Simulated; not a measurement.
# CrSi15C16, PBE +U: a self-consistent calculation at fixed positions

Program: an electronic-structure code (development build), plane waves with its own PAW datasets. The cell is a crystal's, with a point defect. It was generated, and needn't be a real material.

## Input

Lengths are in Å, energies in eV and positions fractional. Keys for the starting density, mixing and convergence are left out.

```yaml
crystal:
  lattice:
    - [-4.41028534, 4.41028534, 4.41028534]
    - [4.41028534, -4.41028534, 4.41028534]
    - [4.41028534, 4.41028534, -4.41028534]
  atoms:
    - { symbol: Cr, position: [0.0, 0.0, 0.0], spin: 1.0 }
    - { symbol: Si, position: [0.0, 0.25, 0.75] }
    - { symbol: Si, position: [0.0, 0.5, 0.5] }
    - { symbol: Si, position: [0.0, 0.75, 0.25] }
    - { symbol: Si, position: [0.25, 0.0, 0.75] }
    - { symbol: Si, position: [0.25, 0.25, 0.5] }
    - { symbol: Si, position: [0.25, 0.5, 0.25] }
    - { symbol: Si, position: [0.25, 0.75, 0.0] }
    - { symbol: Si, position: [0.5, 0.0, 0.5] }
    - { symbol: Si, position: [0.5, 0.25, 0.25] }
    - { symbol: Si, position: [0.5, 0.5, 0.0] }
    - { symbol: Si, position: [0.5, 0.75, 0.75] }
    - { symbol: Si, position: [0.75, 0.0, 0.25] }
    - { symbol: Si, position: [0.75, 0.25, 0.0] }
    - { symbol: Si, position: [0.75, 0.5, 0.75] }
    - { symbol: Si, position: [0.75, 0.75, 0.5] }
    - { symbol: C, position: [0.25, 0.25, 0.25] }
    - { symbol: C, position: [0.25, 0.5, 0.0] }
    - { symbol: C, position: [0.25, 0.75, 0.75] }
    - { symbol: C, position: [0.25, 0.0, 0.5] }
    - { symbol: C, position: [0.5, 0.25, 0.0] }
    - { symbol: C, position: [0.5, 0.5, 0.75] }
    - { symbol: C, position: [0.5, 0.75, 0.5] }
    - { symbol: C, position: [0.5, 0.0, 0.25] }
    - { symbol: C, position: [0.75, 0.25, 0.75] }
    - { symbol: C, position: [0.75, 0.5, 0.5] }
    - { symbol: C, position: [0.75, 0.75, 0.25] }
    - { symbol: C, position: [0.75, 0.0, 0.0] }
    - { symbol: C, position: [0.0, 0.25, 0.5] }
    - { symbol: C, position: [0.0, 0.5, 0.25] }
    - { symbol: C, position: [0.0, 0.75, 0.0] }
    - { symbol: C, position: [0.0, 0.0, 0.75] }
kpoints:
  mp_grid: { grid: [3, 3, 3], shift: [0.5, 0.5, 0.5] }
magnetization:
  spin_polarized: true
scf:
  occupations: { method: gaussian, width: 0.0205 }
hamiltonian:
  pseudopotentials: { kind: paw }
  xc: pbe
  hubbard:
    projectors: all-electron-ortho-atomic
    sites: [{ species: Cr, l: d, u_eff: 6.11 }]
basis:
  ecutwfc: 420
total_charge: 1
```

## Result

- Free energy: -16937.8426 eV per cell, -529.3076 eV per atom (its zero depends on the PAW datasets)
- Energy extrapolated to zero smearing: -16937.8421 eV per cell
- Valence electrons: 137
- k-points at the start of the run: 4
- Spin: collinear
- Total spin moment of the cell: about 1.0 μB

Electrons near each atom are the smooth valence density's integral over a sphere (radii in Å: Cr 1.40, Si 1.40, C 1.06). The spheres may overlap, only waves up to 11 Å⁻¹ are summed, and the values aren't ionic charges. The spin moments are the program's own, from other spheres that don't overlap.

| Atom | Electrons | Spin moment, μB |
|---|---|---|
| Cr 1 | 14.30 | 2.14 |
| Si 2 | 4.34 | 0.00 |
| Si 3 | 4.34 | -0.01 |
| Si 4 | 4.34 | 0.00 |
| Si 5 | 4.34 | 0.00 |
| Si 6 | 4.34 | 0.00 |
| Si 7 | 4.34 | 0.00 |
| Si 8 | 4.34 | 0.00 |
| Si 9 | 4.34 | -0.01 |
| Si 10 | 4.34 | 0.00 |
| Si 11 | 4.34 | -0.01 |
| Si 12 | 4.34 | 0.00 |
| Si 13 | 4.34 | 0.00 |
| Si 14 | 4.34 | 0.00 |
| Si 15 | 4.34 | 0.00 |
| Si 16 | 4.34 | 0.00 |
| C 17 | 4.16 | -0.16 |
| C 18 | 4.16 | -0.05 |
| C 19 | 4.16 | -0.05 |
| C 20 | 4.16 | -0.05 |
| C 21 | 4.16 | -0.05 |
| C 22 | 4.16 | -0.05 |
| C 23 | 4.16 | -0.05 |
| C 24 | 4.16 | -0.05 |
| C 25 | 4.16 | -0.05 |
| C 26 | 4.16 | -0.05 |
| C 27 | 4.16 | -0.05 |
| C 28 | 4.16 | -0.16 |
| C 29 | 4.16 | -0.05 |
| C 30 | 4.16 | -0.05 |
| C 31 | 4.16 | -0.16 |
| C 32 | 4.16 | -0.16 |

Eigenvalues of the Hubbard occupation matrices (spin up; spin down):

- Cr 1 3d: 0.60 0.60 0.60 0.96 0.96; 0.06 0.06 0.26 0.26 0.26

Long-wave Fourier components of the smooth valence density, as its integral over the cell times exp(-iG·r), in electrons:

| h k l | d, Å | Re | Im |
|---|---|---|---|
| 0 0 1 | 6.237 | 9.59 | 0.00 |
| 0 1 0 | 6.237 | 9.59 | 0.00 |
| 0 1 -1 | 6.237 | 9.59 | 0.00 |
| 1 0 0 | 6.237 | 9.59 | 0.00 |
| 1 0 -1 | 6.237 | 9.59 | 0.00 |
| 1 -1 0 | 6.237 | 9.59 | 0.00 |
| 1 1 -1 | 4.410 | 9.18 | 0.00 |
| 1 -1 1 | 4.410 | 9.18 | 0.00 |
| 1 -1 -1 | 4.410 | 9.18 | 0.00 |
| 0 1 1 | 3.601 | 8.81 | 0.00 |
| 0 1 -2 | 3.601 | 8.81 | 0.00 |
| 0 2 -1 | 3.601 | 8.81 | 0.00 |
| 1 0 1 | 3.601 | 8.81 | 0.00 |
| 1 0 -2 | 3.601 | 8.81 | 0.00 |

This state isn't known to be the ground state.
